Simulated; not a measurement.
# Ga, r2SCAN: a self-consistent calculation at fixed positions

Program: an electronic-structure code (development build), plane waves with its own PAW datasets. The system is an isolated atom, molecule or cluster in a periodic box.

## Input

Lengths are in Å, energies in eV and positions fractional. Keys for the starting density, mixing and convergence are left out.

```yaml
crystal:
  lattice:
    - [9.64456, 0.0, 0.0]
    - [0.0, 10.880489, 0.0]
    - [0.0, 0.0, 8.549478]
  atoms:
    - { symbol: Ga, position: [0.475403, 0.033234, 0.743382] }
kpoints:
  mp_grid: { grid: [1, 1, 1], shift: [0.0, 0.0, 0.0] }
magnetization:
  spin_polarized: false
scf:
  occupations: { method: fermi_dirac }
  lower_state_search: "off"
hamiltonian:
  pseudopotentials: { kind: paw }
  xc: r2scan
basis:
  ecutwfc: 500
```

## Result

- Free energy: -3787.1320 eV per cell, -3787.1320 eV per atom (its zero depends on the PAW datasets)
- Energy extrapolated to zero smearing: -3786.9994 eV per cell
- Valence electrons: 13
- k-points at the start of the run: 1
- Spin: not polarised

Electrons near each atom are the smooth valence density's integral over a sphere (radii in Å: Ga 1.40). The spheres may overlap, only waves up to 11 Å⁻¹ are summed, and the values aren't ionic charges.

| Atom | Electrons |
|---|---|
| Ga 1 | 11.48 |

Long-wave Fourier components of the smooth valence density, as its integral over the cell times exp(-iG·r), in electrons:

| h k l | d, Å | Re | Im |
|---|---|---|---|
| 0 1 0 | 10.880 | 12.2 | -2.58 |
| 1 0 0 | 9.645 | -12.2 | -1.90 |
| 0 0 1 | 8.550 | -0.51 | 12.2 |
| 1 1 0 | 7.217 | -11.9 | 0.65 |
| 1 -1 0 | 7.217 | -11.1 | -4.23 |
| 0 1 1 | 6.723 | 1.97 | 11.6 |
| 0 1 -1 | 6.723 | -2.93 | -11.4 |
| 1 0 1 | 6.398 | 2.28 | -11.5 |
| 1 0 -1 | 6.398 | -1.32 | 11.6 |
| 1 1 1 | 5.515 | -0.14 | -11.3 |
| 1 1 -1 | 5.515 | 1.08 | 11.3 |
| 1 -1 1 | 5.515 | 4.46 | -10.4 |
| 1 -1 -1 | 5.515 | -3.58 | 10.8 |
| 0 2 0 | 5.440 | 10.3 | -4.55 |

This state isn't known to be the ground state.
